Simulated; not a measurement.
# K2Se4P2, a composed functional: a self-consistent calculation at fixed positions

Program: an electronic-structure code (development build), plane waves with its own PAW datasets. The cell is a known structure type with other elements put in, then strained and with its atoms displaced. It was generated, and needn't be a real material.

## Input

Lengths are in Å, energies in eV and positions fractional. Keys for the starting density, mixing and convergence are left out.

```yaml
crystal:
  lattice:
    - [3.517881, 0.091511, -0.028711]
    - [-1.679689, 2.803871, 0.04676]
    - [-0.140584, 0.183219, 17.447548]
  atoms:
    - { symbol: K, position: [0.030093, 0.075308, 0.999186] }
    - { symbol: K, position: [0.050405, 0.984352, 0.499861] }
    - { symbol: Se, position: [0.360403, 0.674363, 0.165281] }
    - { symbol: Se, position: [0.645908, 0.311928, 0.651463] }
    - { symbol: Se, position: [0.300758, 0.661781, 0.343519] }
    - { symbol: Se, position: [0.639652, 0.342288, 0.842582] }
    - { symbol: P, position: [0.943903, 0.02283, 0.25048] }
    - { symbol: P, position: [0.966036, 0.964432, 0.753101] }
kpoints:
  mp_grid: { grid: [6, 6, 1], shift: [0.5, 0.0, 0.5] }
magnetization:
  spin_polarized: false
scf:
  occupations: { method: fermi_dirac }
  lower_state_search: "off"
hamiltonian:
  pseudopotentials: { kind: paw }
  xc: { exchange: { pbe: 0.69, slater: 0.31 }, correlation: pbe }
basis:
  ecutwfc: 420
```

## Result

- Free energy: -26243.1737 eV per cell, -3280.3967 eV per atom (its zero depends on the PAW datasets)
- Energy extrapolated to zero smearing: -26243.1378 eV per cell
- Valence electrons: 92
- k-points at the start of the run: 18
- Spin: not polarised

Electrons near each atom are the smooth valence density's integral over a sphere (radii in Å: K 1.40, Se 1.40, P 1.39). The spheres may overlap, only waves up to 11 Å⁻¹ are summed, and the values aren't ionic charges.

| Atom | Electrons |
|---|---|
| K 1 | 7.87 |
| K 2 | 7.89 |
| Se 3 | 15.13 |
| Se 4 | 14.94 |
| Se 5 | 15.02 |
| Se 6 | 15.09 |
| P 7 | 4.59 |
| P 8 | 4.40 |

Long-wave Fourier components of the smooth valence density, as its integral over the cell times exp(-iG·r), in electrons:

| h k l | d, Å | Re | Im |
|---|---|---|---|
| 0 0 1 | 17.442 | -1.16 | -0.66 |
| 0 0 2 | 8.721 | -16.7 | 0.60 |
| 0 0 3 | 5.814 | -0.76 | 3.52 |
| 0 0 4 | 4.361 | -17.0 | 0.26 |
| 0 0 5 | 3.489 | 5.41 | -1.14 |
| 1 0 0 | 3.065 | -10.9 | -3.37 |
| 1 0 -1 | 3.020 | 28.2 | 4.00 |
| 1 0 1 | 3.017 | -31.1 | -0.56 |
| 1 -1 0 | 2.920 | -7.33 | -1.34 |
| 0 0 6 | 2.907 | 45.8 | -0.92 |
| 1 0 -2 | 2.894 | 13.2 | -4.27 |
| 1 -1 -1 | 2.892 | -28.5 | 1.05 |
| 1 0 2 | 2.889 | 18.4 | 1.46 |
| 1 -1 1 | 2.868 | 34.9 | 5.95 |

This state isn't known to be the ground state.
